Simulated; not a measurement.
# I2Tm2O2, PBE: a self-consistent calculation at fixed positions

Program: an electronic-structure code (development build), plane waves with its own PAW datasets. The cell matches entry 2310429 of the Crystallography Open Database, at 1.047 times its volume per atom.

## Input

Lengths are in Å, energies in eV and positions fractional. Keys for the starting density, mixing and convergence are left out.

```yaml
crystal:
  lattice:
    - [3.946628, 0.0, 0.0]
    - [0.0, 3.946628, 0.0]
    - [0.0, 0.0, 9.306609]
  atoms:
    - { symbol: I, position: [0.0, 0.5, 0.68] }
    - { symbol: I, position: [0.5, 0.0, 0.32] }
    - { symbol: Tm, position: [0.0, 0.5, 0.125] }
    - { symbol: Tm, position: [0.5, 0.0, 0.875] }
    - { symbol: O, position: [0.0, 0.0, 0.0] }
    - { symbol: O, position: [0.5, 0.5, 0.0] }
kpoints:
  mp_grid: { grid: [5, 5, 2], shift: [0.0, 0.0, 0.5] }
magnetization:
  spin_polarized: false
scf:
  occupations: { method: fermi_dirac }
  lower_state_search: "off"
hamiltonian:
  pseudopotentials: { kind: paw }
  xc: pbe
basis:
  ecutwfc: 420
```

## Result

- Free energy: -41992.0124 eV per cell, -6998.6687 eV per atom (its zero depends on the PAW datasets)
- Energy extrapolated to zero smearing: -41991.5688 eV per cell
- Valence electrons: 92
- k-points at the start of the run: 6
- Spin: not polarised

Electrons near each atom are the smooth valence density's integral over a sphere (radii in Å: I 1.40, Tm 1.40, O 0.95). The spheres may overlap, only waves up to 11 Å⁻¹ are summed, and the values aren't ionic charges.

| Atom | Electrons |
|---|---|
| I 1 | 15.09 |
| I 2 | 15.09 |
| Tm 3 | 20.87 |
| Tm 4 | 20.87 |
| O 5 | 5.66 |
| O 6 | 5.66 |

Long-wave Fourier components of the smooth valence density, as its integral over the cell times exp(-iG·r), in electrons:

| h k l | d, Å | Re | Im |
|---|---|---|---|
| 0 0 1 | 9.307 | 28.9 | 0.00 |
| 0 0 2 | 4.653 | -6.13 | 0.00 |
| 0 1 1 | 3.633 | 0.00 | 3.16 |
| 0 1 -1 | 3.633 | 0.00 | -3.16 |
| 1 0 1 | 3.633 | 0.00 | -3.16 |
| 1 0 -1 | 3.633 | 0.00 | 3.16 |
| 0 0 3 | 3.102 | 6.66 | 0.00 |
| 0 1 2 | 3.010 | 0.00 | 47.1 |
| 0 1 -2 | 3.010 | 0.00 | -47.1 |
| 1 0 2 | 3.010 | 0.00 | -47.1 |
| 1 0 -2 | 3.010 | 0.00 | 47.1 |
| 1 1 0 | 2.791 | -40.3 | 0.00 |
| 1 -1 0 | 2.791 | -40.3 | 0.00 |
| 1 1 1 | 2.673 | -4.62 | 0.00 |

This state isn't known to be the ground state.
